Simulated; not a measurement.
# MnTi7O16, PBE +U: a self-consistent calculation at fixed positions

Program: an electronic-structure code (development build), plane waves with its own PAW datasets. The cell is a crystal's, with a point defect. It was generated, and needn't be a real material.

## Input

Lengths are in Å, energies in eV and positions fractional. Keys for the starting density, mixing and convergence are left out.

```yaml
crystal:
  lattice:
    - [4.62922883, 4.62922883, 0.0]
    - [-4.62922883, 4.62922883, 0.0]
    - [0.0, 0.0, 5.97170519]
  atoms:
    - { symbol: Mn, position: [0.0, 0.0, 0.0], spin: 5.0 }
    - { symbol: Ti, position: [0.0, 0.0, 0.5] }
    - { symbol: Ti, position: [0.5, 0.5, 0.0] }
    - { symbol: Ti, position: [0.5, 0.5, 0.5] }
    - { symbol: Ti, position: [0.5, 0.0, 0.25] }
    - { symbol: Ti, position: [0.5, 0.0, 0.75] }
    - { symbol: Ti, position: [0.0, 0.5, 0.25] }
    - { symbol: Ti, position: [0.0, 0.5, 0.75] }
    - { symbol: O, position: [0.304, 0.0, 0.0] }
    - { symbol: O, position: [0.304, 0.0, 0.5] }
    - { symbol: O, position: [0.804, 0.5, 0.0] }
    - { symbol: O, position: [0.804, 0.5, 0.5] }
    - { symbol: O, position: [0.696, 0.0, 0.0] }
    - { symbol: O, position: [0.696, 0.0, 0.5] }
    - { symbol: O, position: [0.196, 0.5, 0.0] }
    - { symbol: O, position: [0.196, 0.5, 0.5] }
    - { symbol: O, position: [0.5, 0.696, 0.25] }
    - { symbol: O, position: [0.5, 0.696, 0.75] }
    - { symbol: O, position: [0.0, 0.196, 0.25] }
    - { symbol: O, position: [0.0, 0.196, 0.75] }
    - { symbol: O, position: [0.5, 0.304, 0.25] }
    - { symbol: O, position: [0.5, 0.304, 0.75] }
    - { symbol: O, position: [0.0, 0.804, 0.25] }
    - { symbol: O, position: [0.0, 0.804, 0.75] }
kpoints:
  mp_grid: { grid: [3, 3, 3], shift: [0.5, 0.5, 0.0] }
magnetization:
  spin_polarized: true
scf:
  occupations: { method: fermi_dirac }
hamiltonian:
  pseudopotentials: { kind: paw }
  xc: pbe
  hubbard:
    projectors: all-electron-ortho-atomic
    sites: [{ species: Mn, l: d, u_eff: 6.94 }]
basis:
  ecutwfc: 420
total_charge: -2
```

## Result

- Free energy: -30480.4527 eV per cell, -1270.0189 eV per atom (its zero depends on the PAW datasets)
- Energy extrapolated to zero smearing: -30480.3895 eV per cell
- Valence electrons: 197
- k-points at the start of the run: 8
- Spin: collinear
- Total spin moment of the cell: about 4.8 μB

Electrons near each atom are the smooth valence density's integral over a sphere (radii in Å: Mn 1.40, Ti 1.40, O 0.95). The spheres may overlap, only waves up to 11 Å⁻¹ are summed, and the values aren't ionic charges. The spin moments are the program's own, from other spheres that don't overlap.

| Atom | Electrons | Spin moment, μB |
|---|---|---|
| Mn 1 | 15.20 | 3.81 |
| Ti 2 | 11.88 | 0.05 |
| Ti 3 | 11.88 | 0.02 |
| Ti 4 | 11.89 | 0.03 |
| Ti 5 | 11.89 | 0.06 |
| Ti 6 | 11.89 | 0.06 |
| Ti 7 | 11.89 | 0.07 |
| Ti 8 | 11.89 | 0.07 |
| O 9 | 5.76 | -0.02 |
| O 10 | 5.78 | 0.00 |
| O 11 | 5.78 | 0.00 |
| O 12 | 5.78 | 0.00 |
| O 13 | 5.76 | -0.02 |
| O 14 | 5.78 | 0.00 |
| O 15 | 5.78 | 0.00 |
| O 16 | 5.78 | 0.00 |
| O 17 | 5.78 | 0.00 |
| O 18 | 5.78 | 0.00 |
| O 19 | 5.77 | -0.03 |
| O 20 | 5.77 | -0.03 |
| O 21 | 5.78 | 0.00 |
| O 22 | 5.78 | 0.00 |
| O 23 | 5.77 | -0.03 |
| O 24 | 5.77 | -0.03 |

Eigenvalues of the Hubbard occupation matrices (spin up; spin down):

- Mn 1 3d: 0.86 0.92 0.99 0.99 0.99; 0.04 0.04 0.04 0.12 0.14

Long-wave Fourier components of the smooth valence density, as its integral over the cell times exp(-iG·r), in electrons:

| h k l | d, Å | Re | Im |
|---|---|---|---|
| 0 1 0 | 6.547 | 3.24 | 0.00 |
| 1 0 0 | 6.547 | 3.27 | 0.00 |
| 0 0 1 | 5.972 | 3.18 | 0.00 |
| 1 1 0 | 4.629 | 3.17 | 0.00 |
| 1 -1 0 | 4.629 | 3.17 | 0.00 |
| 0 1 1 | 4.412 | 3.25 | 0.00 |
| 0 1 -1 | 4.412 | 3.25 | 0.00 |
| 1 0 1 | 4.412 | 3.15 | 0.00 |
| 1 0 -1 | 4.412 | 3.15 | 0.00 |
| 1 1 1 | 3.659 | 3.15 | 0.00 |
| 1 1 -1 | 3.659 | 3.15 | 0.00 |
| 1 -1 1 | 3.659 | 3.15 | 0.00 |
| 1 -1 -1 | 3.659 | 3.15 | 0.00 |
| 0 2 0 | 3.273 | 72.2 | 0.00 |

This state isn't known to be the ground state.
